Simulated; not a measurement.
# Hf4Si4Pd4, LDA +U: a self-consistent calculation at fixed positions

Program: an electronic-structure code (development build), plane waves with its own PAW datasets. The cell is strained, with displaced atoms. It was generated, and needn't be a real material.

## Input

Lengths are in Å, energies in eV and positions fractional. Keys for the starting density, mixing and convergence are left out.

```yaml
crystal:
  lattice:
    - [6.69765, 0.042054, -0.074627]
    - [0.024797, 3.830329, -0.038336]
    - [-0.085929, -0.074861, 7.600981]
  atoms:
    - { symbol: Hf, position: [0.066753, 0.279696, 0.165177] }
    - { symbol: Hf, position: [0.499431, 0.770125, 0.710696] }
    - { symbol: Hf, position: [0.53656, 0.272547, 0.300569] }
    - { symbol: Hf, position: [0.981819, 0.762132, 0.835815] }
    - { symbol: Si, position: [0.739334, 0.258256, 0.651476] }
    - { symbol: Si, position: [0.788231, 0.671999, 0.138997] }
    - { symbol: Si, position: [0.219237, 0.282321, 0.881479] }
    - { symbol: Si, position: [0.261814, 0.727958, 0.334868] }
    - { symbol: Pd, position: [0.137986, 0.235948, 0.565056] }
    - { symbol: Pd, position: [0.355794, 0.756546, 0.014626] }
    - { symbol: Pd, position: [0.646429, 0.235073, 0.925693] }
    - { symbol: Pd, position: [0.840719, 0.748364, 0.477938] }
kpoints:
  mp_grid: { grid: [3, 5, 3], shift: [0.0, 0.5, 0.5] }
magnetization:
  spin_polarized: false
scf:
  occupations: { method: fermi_dirac, width: 0.0135 }
  lower_state_search: "off"
hamiltonian:
  pseudopotentials: { kind: paw }
  xc: lda
  hubbard:
    projectors: all-electron-ortho-atomic
    sites: [{ species: Pd, l: d, u: 1.73, j: 0.74 }]
basis:
  ecutwfc: 420
```

## Result

- Free energy: -91726.5976 eV per cell, -7643.8831 eV per atom (its zero depends on the PAW datasets)
- Energy extrapolated to zero smearing: -91726.5967 eV per cell
- Valence electrons: 192
- k-points at the start of the run: 23
- Spin: not polarised

Electrons near each atom are the smooth valence density's integral over a sphere (radii in Å: Hf 1.40, Si 1.40, Pd 1.40). The spheres may overlap, only waves up to 11 Å⁻¹ are summed, and the values aren't ionic charges.

| Atom | Electrons |
|---|---|
| Hf 1 | 24.36 |
| Hf 2 | 24.19 |
| Hf 3 | 23.98 |
| Hf 4 | 24.22 |
| Si 5 | 4.14 |
| Si 6 | 3.71 |
| Si 7 | 4.25 |
| Si 8 | 3.64 |
| Pd 9 | 17.39 |
| Pd 10 | 17.83 |
| Pd 11 | 17.78 |
| Pd 12 | 17.53 |

Eigenvalues of the Hubbard occupation matrices (for one spin):

- Pd 9 4d: 0.91 0.92 0.93 0.94 0.95
- Pd 10 4d: 0.91 0.91 0.92 0.92 0.94
- Pd 11 4d: 0.90 0.91 0.92 0.93 0.94
- Pd 12 4d: 0.90 0.92 0.93 0.93 0.95

Long-wave Fourier components of the smooth valence density, as the integral over the cell of the density times exp(-iG·r), in electrons:

| h k l | d, Å | Re | Im |
|---|---|---|---|
| 0 0 1 | 7.598 | 11.8 | 10.3 |
| 1 0 0 | 6.696 | -1.17 | -0.24 |
| 1 0 -1 | 5.080 | 5.81 | -8.35 |
| 1 0 1 | 4.969 | -6.07 | -8.61 |
| 0 1 0 | 3.829 | -1.31 | 0.17 |
| 0 0 2 | 3.799 | -10.3 | 4.62 |
| 0 1 -1 | 3.447 | 48.9 | -8.90 |
| 0 1 1 | 3.393 | -50.0 | 12.3 |
| 2 0 0 | 3.348 | 46.6 | -18.7 |
| 1 1 0 | 3.342 | -7.60 | -0.01 |
| 1 0 -2 | 3.336 | 39.4 | 8.46 |
| 1 -1 0 | 3.307 | 3.26 | 0.63 |
| 1 0 2 | 3.273 | -11.2 | -10.3 |
| 1 1 -1 | 3.092 | 20.0 | 0.45 |

This state isn't known to be the ground state.
